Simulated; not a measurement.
# MnCs2Sc6, r2SCAN: a self-consistent calculation at fixed positions

Program: an electronic-structure code (development build), plane waves with its own PAW datasets. The cell is a known structure type with other elements put in, at an estimated volume. It was generated, and needn't be a real material.

## Input

Lengths are in Å, energies in eV and positions fractional. Keys for the starting density, mixing and convergence are left out.

```yaml
crystal:
  lattice:
    - [0.0, 5.012237, 5.012237]
    - [5.012237, 0.0, 5.012237]
    - [5.012237, 5.012237, 0.0]
  atoms:
    - { symbol: Mn, position: [0.0, 0.0, 0.0] }
    - { symbol: Cs, position: [0.25, 0.25, 0.25] }
    - { symbol: Cs, position: [0.75, 0.75, 0.75] }
    - { symbol: Sc, position: [0.765, 0.235, 0.235] }
    - { symbol: Sc, position: [0.235, 0.765, 0.235] }
    - { symbol: Sc, position: [0.235, 0.765, 0.765] }
    - { symbol: Sc, position: [0.765, 0.235, 0.765] }
    - { symbol: Sc, position: [0.235, 0.235, 0.765] }
    - { symbol: Sc, position: [0.765, 0.765, 0.235] }
kpoints:
  mp_grid: { grid: [3, 3, 3], shift: [0.0, 0.0, 0.0] }
magnetization:
  spin_polarized: false
scf:
  occupations: { method: cold, width: 0.2587 }
  lower_state_search: "off"
hamiltonian:
  pseudopotentials: { kind: paw }
  xc: r2scan
basis:
  ecutwfc: 500
```

## Result

- Free energy: -28112.3258 eV per cell, -3123.5918 eV per atom (its zero depends on the PAW datasets)
- Energy extrapolated to zero smearing: -28112.3061 eV per cell
- Valence electrons: 99
- k-points at the start of the run: 4
- Spin: not polarised

Electrons near each atom are the smooth valence density's integral over a sphere (radii in Å: Mn 1.40, Cs 1.40, Sc 1.40). The spheres may overlap, only waves up to 11 Å⁻¹ are summed, and the values aren't ionic charges.

| Atom | Electrons |
|---|---|
| Mn 1 | 15.38 |
| Cs 2 | 6.75 |
| Cs 3 | 6.75 |
| Sc 4 | 9.54 |
| Sc 5 | 9.54 |
| Sc 6 | 9.54 |
| Sc 7 | 9.54 |
| Sc 8 | 9.54 |
| Sc 9 | 9.54 |

Long-wave Fourier components of the smooth valence density, as its integral over the cell times exp(-iG·r), in electrons:

| h k l | d, Å | Re | Im |
|---|---|---|---|
| 0 1 0 | 5.788 | 18.9 | 0.00 |
| 1 0 0 | 5.788 | 18.9 | 0.00 |
| 0 0 1 | 5.788 | 18.9 | 0.00 |
| 1 1 1 | 5.788 | 18.9 | 0.00 |
| 0 1 1 | 5.012 | 19.4 | 0.00 |
| 1 0 1 | 5.012 | 19.4 | 0.00 |
| 1 1 0 | 5.012 | 19.4 | 0.00 |
| 1 -1 0 | 3.544 | 5.90 | 0.00 |
| 1 2 1 | 3.544 | 5.90 | 0.00 |
| 2 1 1 | 3.544 | 5.90 | 0.00 |
| 0 1 -1 | 3.544 | 5.90 | 0.00 |
| 1 0 -1 | 3.544 | 5.90 | 0.00 |
| 1 1 2 | 3.544 | 5.90 | 0.00 |
| 0 2 1 | 3.022 | 9.21 | 0.00 |

This state isn't known to be the ground state.
